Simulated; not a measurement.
# Ho4Sb4, PBE: a self-consistent calculation at fixed positions

Program: an electronic-structure code (development build), plane waves with its own PAW datasets. The cell is strained, with displaced atoms. It was generated, and needn't be a real material.

## Input

Lengths are in Å, energies in eV and positions fractional. Keys for the starting density, mixing and convergence are left out.

```yaml
crystal:
  lattice:
    - [-2.874739, 2.954873, 5.921059]
    - [3.035813, -2.93402, 5.99117]
    - [2.953235, 2.942405, 0.045482]
  atoms:
    - { symbol: Ho, position: [0.020754, 0.984199, 0.022482] }
    - { symbol: Ho, position: [0.9811, 0.511832, 0.531315] }
    - { symbol: Ho, position: [0.543723, 0.954755, 0.473353] }
    - { symbol: Ho, position: [0.499736, 0.516751, 0.008626] }
    - { symbol: Sb, position: [0.235687, 0.284163, 0.001735] }
    - { symbol: Sb, position: [0.231703, 0.766007, 0.588513] }
    - { symbol: Sb, position: [0.706248, 0.284144, 0.420674] }
    - { symbol: Sb, position: [0.770442, 0.712851, 0.058054] }
kpoints:
  mp_grid: { grid: [3, 3, 4], shift: [0.0, 0.0, 0.5] }
magnetization:
  spin_polarized: false
scf:
  occupations: { method: fermi_dirac }
  lower_state_search: "off"
hamiltonian:
  pseudopotentials: { kind: paw }
  xc: pbe
basis:
  ecutwfc: 420
```

## Result

- Free energy: -71209.3250 eV per cell, -8901.1656 eV per atom (its zero depends on the PAW datasets)
- Energy extrapolated to zero smearing: -71208.0418 eV per cell
- Valence electrons: 144
- k-points at the start of the run: 18
- Spin: not polarised

Electrons near each atom are the smooth valence density's integral over a sphere (radii in Å: Ho 1.40, Sb 1.40). The spheres may overlap, only waves up to 11 Å⁻¹ are summed, and the values aren't ionic charges.

| Atom | Electrons |
|---|---|
| Ho 1 | 19.10 |
| Ho 2 | 19.23 |
| Ho 3 | 19.04 |
| Ho 4 | 19.27 |
| Sb 5 | 13.26 |
| Sb 6 | 13.49 |
| Sb 7 | 13.39 |
| Sb 8 | 13.61 |

Long-wave Fourier components of the smooth valence density, as its integral over the cell times exp(-iG·r), in electrons:

| h k l | d, Å | Re | Im |
|---|---|---|---|
| 0 1 0 | 6.887 | -8.22 | 10.8 |
| 1 0 0 | 6.780 | 1.24 | 4.40 |
| 1 1 0 | 5.954 | 0.08 | -2.26 |
| 1 -1 0 | 4.171 | 2.65 | -4.78 |
| 0 0 1 | 4.168 | 2.68 | -6.29 |
| 1 2 0 | 3.608 | 7.13 | -0.63 |
| 0 1 1 | 3.590 | -8.95 | -6.99 |
| 1 0 1 | 3.566 | 16.6 | -2.90 |
| 2 1 0 | 3.562 | -2.43 | -7.87 |
| 0 1 -1 | 3.542 | 2.91 | 1.45 |
| 1 0 -1 | 3.536 | -10.7 | -14.0 |
| 1 1 1 | 3.450 | 22.0 | -0.73 |
| 0 2 0 | 3.443 | 19.4 | 11.4 |
| 2 0 0 | 3.390 | 18.4 | -14.6 |

This state isn't known to be the ground state.
